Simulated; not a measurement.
# Hg2N2O6, PBE: a self-consistent calculation at fixed positions

Program: an electronic-structure code (development build), plane waves with its own PAW datasets. The cell is a known structure type with other elements put in, then strained and with its atoms displaced. It was generated, and needn't be a real material.

## Input

Lengths are in Å, energies in eV and positions fractional. Keys for the starting density, mixing and convergence are left out.

```yaml
crystal:
  lattice:
    - [5.103677, -0.133357, 0.096908]
    - [-2.667329, 4.687739, -0.001338]
    - [-2.486022, 1.665595, 5.337125]
  atoms:
    - { symbol: Hg, position: [0.027101, 0.997942, 0.00909] }
    - { symbol: Hg, position: [0.538403, 0.532747, 0.525252] }
    - { symbol: "N", position: [0.251367, 0.742139, 0.751634] }
    - { symbol: "N", position: [0.764247, 0.251014, 0.261342] }
    - { symbol: O, position: [0.5544, 0.757365, 0.765838] }
    - { symbol: O, position: [0.224496, 0.015711, 0.759807] }
    - { symbol: O, position: [0.993112, 0.447056, 0.75496] }
    - { symbol: O, position: [0.476251, 0.272073, 0.231956] }
    - { symbol: O, position: [0.738806, 0.990062, 0.244011] }
    - { symbol: O, position: [0.023508, 0.506135, 0.248526] }
kpoints:
  mp_grid: { grid: [4, 4, 4], shift: [0.5, 0.0, 0.5] }
magnetization:
  spin_polarized: false
scf:
  occupations: { method: gaussian, width: 0.0713 }
  lower_state_search: "off"
hamiltonian:
  pseudopotentials: { kind: paw }
  xc: pbe
basis:
  ecutwfc: 420
```

## Result

- Free energy: -31781.8849 eV per cell, -3178.1885 eV per atom (its zero depends on the PAW datasets)
- Energy extrapolated to zero smearing: -31781.8788 eV per cell
- Valence electrons: 86
- k-points at the start of the run: 32
- Spin: not polarised

Electrons near each atom are the smooth valence density's integral over a sphere (radii in Å: Hg 1.40, N 1.02, O 0.95). The spheres may overlap, only waves up to 11 Å⁻¹ are summed, and the values aren't ionic charges.

| Atom | Electrons |
|---|---|
| Hg 1 | 18.60 |
| Hg 2 | 18.45 |
| N 3 | 5.05 |
| N 4 | 5.60 |
| O 5 | 5.61 |
| O 6 | 5.54 |
| O 7 | 5.63 |
| O 8 | 5.60 |
| O 9 | 5.71 |
| O 10 | 5.79 |

Long-wave Fourier components of the smooth valence density, as its integral over the cell times exp(-iG·r), in electrons:

| h k l | d, Å | Re | Im |
|---|---|---|---|
| 0 0 1 | 5.366 | 1.81 | 1.78 |
| 0 1 0 | 4.410 | -0.07 | 1.81 |
| 1 -1 -1 | 4.362 | 0.95 | -5.52 |
| 1 0 0 | 4.262 | 1.24 | 1.45 |
| 0 1 1 | 4.044 | 14.7 | -4.83 |
| 1 -1 0 | 4.010 | 16.8 | -0.66 |
| 1 0 -1 | 3.769 | 14.6 | -4.21 |
| 1 0 1 | 3.027 | 34.8 | -7.03 |
| 0 1 -1 | 3.000 | 37.3 | -0.48 |
| 1 -1 -2 | 2.983 | 36.2 | 0.86 |
| 1 -2 -1 | 2.696 | 15.9 | 1.07 |
| 0 0 2 | 2.683 | -7.00 | -4.17 |
| 0 1 2 | 2.669 | 0.70 | 5.85 |
| 1 -1 1 | 2.661 | -0.15 | 0.58 |

This state isn't known to be the ground state.
